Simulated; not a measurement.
# IrAs, LDA +U with spin-orbit coupling: a self-consistent calculation at fixed positions

Program: an electronic-structure code (development build), plane waves with its own PAW datasets. The cell is a known structure type with other elements put in, at an estimated volume, with no exact symmetry. It was generated, and needn't be a real material.

## Input

Lengths are in Å, energies in eV and positions fractional. Keys for the starting density, mixing and convergence are left out.

```yaml
crystal:
  lattice:
    - [0.0, 2.90418115, 2.90418115]
    - [2.90418115, 0.0, 2.90418115]
    - [2.90418115, 2.90418115, 0.0]
  atoms:
    - { symbol: Ir, position: [0.001203418, 0.013170705, 0.978623643] }
    - { symbol: As, position: [0.27629679, 0.229713865, 0.271554752] }
kpoints:
  mp_grid: { grid: [5, 5, 5], shift: [0.0, 0.0, 0.0] }
magnetization:
  noncollinear: true
  spin_orbit: true
scf:
  occupations: { method: fermi_dirac, width: 0.0537 }
hamiltonian:
  pseudopotentials: { kind: paw_fr }
  xc: lda
  hubbard:
    projectors: all-electron-ortho-atomic
    sites: [{ species: Ir, l: d, u: 2.81, j: 0.82 }]
basis:
  ecutwfc: 420
```

## Result

- Free energy: -16465.2443 eV per cell, -8232.6222 eV per atom (its zero depends on the PAW datasets)
- Energy extrapolated to zero smearing: -16465.2394 eV per cell
- Valence electrons: 32
- k-points at the start of the run: 63
- Spin: spinor wavefunctions, with every site's spin moment under 0.01 μB

Electrons near each atom are the smooth valence density's integral over a sphere (radii in Å: Ir 1.40, As 1.40). The spheres may overlap, only waves up to 11 Å⁻¹ are summed, and the values aren't ionic charges.

| Atom | Electrons |
|---|---|
| Ir 1 | 15.88 |
| As 2 | 14.14 |

Eigenvalues of the Hubbard occupation matrices (spin and orbital together):

- Ir 1 5d: 0.69 0.69 0.75 0.75 0.76 0.76 0.91 0.91 0.93 0.93

Long-wave Fourier components of the smooth valence density, as its integral over the cell times exp(-iG·r), in electrons:

| h k l | d, Å | Re | Im |
|---|---|---|---|
| 0 0 1 | 3.353 | 9.44 | -9.06 |
| 0 1 0 | 3.353 | 12.3 | -11.5 |
| 1 0 0 | 3.353 | 9.22 | -10.6 |
| 1 1 1 | 3.353 | 12.8 | 11.0 |
| 0 1 1 | 2.904 | -0.16 | 0.58 |
| 1 0 1 | 2.904 | 0.22 | 4.13 |
| 1 1 0 | 2.904 | -0.18 | -0.50 |
| 0 1 -1 | 2.054 | 12.9 | 0.62 |
| 1 0 -1 | 2.054 | 13.2 | -1.06 |
| 1 1 2 | 2.054 | 12.9 | -1.17 |
| 1 -1 0 | 2.054 | 13.0 | -1.67 |
| 1 2 1 | 2.054 | 13.4 | -0.57 |
| 2 1 1 | 2.054 | 12.9 | -2.22 |
| 0 1 2 | 1.751 | 5.16 | 6.87 |

This state isn't known to be the ground state.
